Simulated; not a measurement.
# Cs2Hf2S2, a composed functional: a self-consistent calculation at fixed positions

Program: an electronic-structure code (development build), plane waves with its own PAW datasets. The cell is a known structure type with other elements put in, at an estimated volume. It was generated, and needn't be a real material.

## Input

Lengths are in Å, energies in eV and positions fractional. Keys for the starting density, mixing and convergence are left out.

```yaml
crystal:
  lattice:
    - [3.426746, 4.190654, 0.0]
    - [3.426746, -4.190654, 0.0]
    - [0.0, 0.0, -6.809103]
  atoms:
    - { symbol: Cs, position: [0.3753, 0.6247, 0.75] }
    - { symbol: Cs, position: [0.6247, 0.3753, 0.25] }
    - { symbol: Hf, position: [0.0, 0.0, 0.0] }
    - { symbol: Hf, position: [0.0, 0.0, 0.5] }
    - { symbol: S, position: [0.8, 0.2, 0.75] }
    - { symbol: S, position: [0.2, 0.8, 0.25] }
kpoints:
  mp_grid: { grid: [4, 4, 3], shift: [0.0, 0.0, 0.0] }
magnetization:
  spin_polarized: false
scf:
  occupations: { method: fermi_dirac }
  lower_state_search: "off"
hamiltonian:
  pseudopotentials: { kind: paw }
  xc: { exchange: r2scan, correlation: pbe }
basis:
  ecutwfc: 500
```

## Result

- Free energy: -44645.0863 eV per cell, -7440.8477 eV per atom (its zero depends on the PAW datasets)
- Energy extrapolated to zero smearing: -44645.0016 eV per cell
- Valence electrons: 82
- k-points at the start of the run: 14
- Spin: not polarised

Electrons near each atom are the smooth valence density's integral over a sphere (radii in Å: Cs 1.40, Hf 1.40, S 1.32). The spheres may overlap, only waves up to 11 Å⁻¹ are summed, and the values aren't ionic charges.

| Atom | Electrons |
|---|---|
| Cs 1 | 6.73 |
| Cs 2 | 6.73 |
| Hf 3 | 23.96 |
| Hf 4 | 23.96 |
| S 5 | 5.56 |
| S 6 | 5.56 |

Long-wave Fourier components of the smooth valence density, as its integral over the cell times exp(-iG·r), in electrons:

| h k l | d, Å | Re | Im |
|---|---|---|---|
| 0 1 0 | 5.306 | 39.1 | 0.00 |
| 1 0 0 | 5.306 | 39.1 | 0.00 |
| 1 -1 0 | 4.191 | 34.9 | 0.00 |
| 0 1 1 | 4.185 | 0.73 | 0.00 |
| 0 1 -1 | 4.185 | -0.73 | 0.00 |
| 1 0 1 | 4.185 | -0.73 | 0.00 |
| 1 0 -1 | 4.185 | 0.73 | 0.00 |
| 1 -1 1 | 3.569 | -11.9 | 0.00 |
| 1 -1 -1 | 3.569 | 11.9 | 0.00 |
| 1 1 0 | 3.427 | 51.4 | 0.00 |
| 0 0 2 | 3.405 | 22.9 | 0.00 |
| 0 1 2 | 2.865 | 35.7 | 0.00 |
| 0 1 -2 | 2.865 | 35.7 | 0.00 |
| 1 0 2 | 2.865 | 35.7 | 0.00 |

This state isn't known to be the ground state.
